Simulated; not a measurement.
# Al3Tm2Si2, PBE: a self-consistent calculation at fixed positions

Program: an electronic-structure code (development build), plane waves with its own PAW datasets. The cell is disordered. It was generated, and needn't be a real material.

## Input

Lengths are in Å, energies in eV and positions fractional. Keys for the starting density, mixing and convergence are left out.

```yaml
crystal:
  lattice:
    - [4.472472, 0.31479, -0.810671]
    - [-0.003984, 5.312235, -0.560947]
    - [0.222891, -0.505198, 5.620079]
  atoms:
    - { symbol: Al, position: [0.31805, 0.51864, 0.945824] }
    - { symbol: Tm, position: [0.38156, 0.995076, 0.714838] }
    - { symbol: Tm, position: [0.770652, 0.454221, 0.633575] }
    - { symbol: Al, position: [0.102466, 0.664831, 0.319573] }
    - { symbol: Al, position: [0.914476, 0.092544, 0.985679] }
    - { symbol: Si, position: [0.203037, 0.237087, 0.338251] }
    - { symbol: Si, position: [0.642845, 0.831654, 0.155993] }
kpoints:
  mp_grid: { grid: [4, 4, 4], shift: [0.0, 0.0, 0.5] }
magnetization:
  spin_polarized: false
scf:
  occupations: { method: fermi_dirac }
  lower_state_search: "off"
hamiltonian:
  pseudopotentials: { kind: paw }
  xc: pbe
basis:
  ecutwfc: 420
```

## Result

- Free energy: -28705.0251 eV per cell, -4100.7179 eV per atom (its zero depends on the PAW datasets)
- Energy extrapolated to zero smearing: -28704.6802 eV per cell
- Valence electrons: 63
- k-points at the start of the run: 32
- Spin: not polarised

Electrons near each atom are the smooth valence density's integral over a sphere (radii in Å: Al 1.40, Tm 1.40, Si 1.40). The spheres may overlap, only waves up to 11 Å⁻¹ are summed, and the values aren't ionic charges.

| Atom | Electrons |
|---|---|
| Al 1 | 2.32 |
| Tm 2 | 21.17 |
| Tm 3 | 21.01 |
| Al 4 | 2.44 |
| Al 5 | 2.43 |
| Si 6 | 3.57 |
| Si 7 | 3.46 |

Long-wave Fourier components of the smooth valence density, as its integral over the cell times exp(-iG·r), in electrons:

| h k l | d, Å | Re | Im |
|---|---|---|---|
| 0 0 1 | 5.493 | -14.8 | 29.0 |
| 0 1 0 | 5.231 | 1.15 | -4.67 |
| 1 0 0 | 4.500 | -10.3 | 4.00 |
| 0 1 -1 | 4.192 | 4.26 | 0.35 |
| 1 0 -1 | 3.728 | 2.38 | 3.94 |
| 1 1 0 | 3.518 | -11.2 | -28.1 |
| 0 1 1 | 3.482 | 11.3 | 7.99 |
| 1 1 -1 | 3.323 | -21.5 | 21.2 |
| 1 -1 0 | 3.314 | -17.5 | -23.3 |
| 1 0 1 | 3.277 | -1.13 | -17.7 |
| 1 -1 1 | 2.863 | 27.7 | -3.83 |
| 1 -1 -1 | 2.813 | -13.8 | 29.0 |
| 0 0 2 | 2.746 | -15.4 | -20.7 |
| 1 1 1 | 2.699 | 21.9 | 4.89 |

This state isn't known to be the ground state.
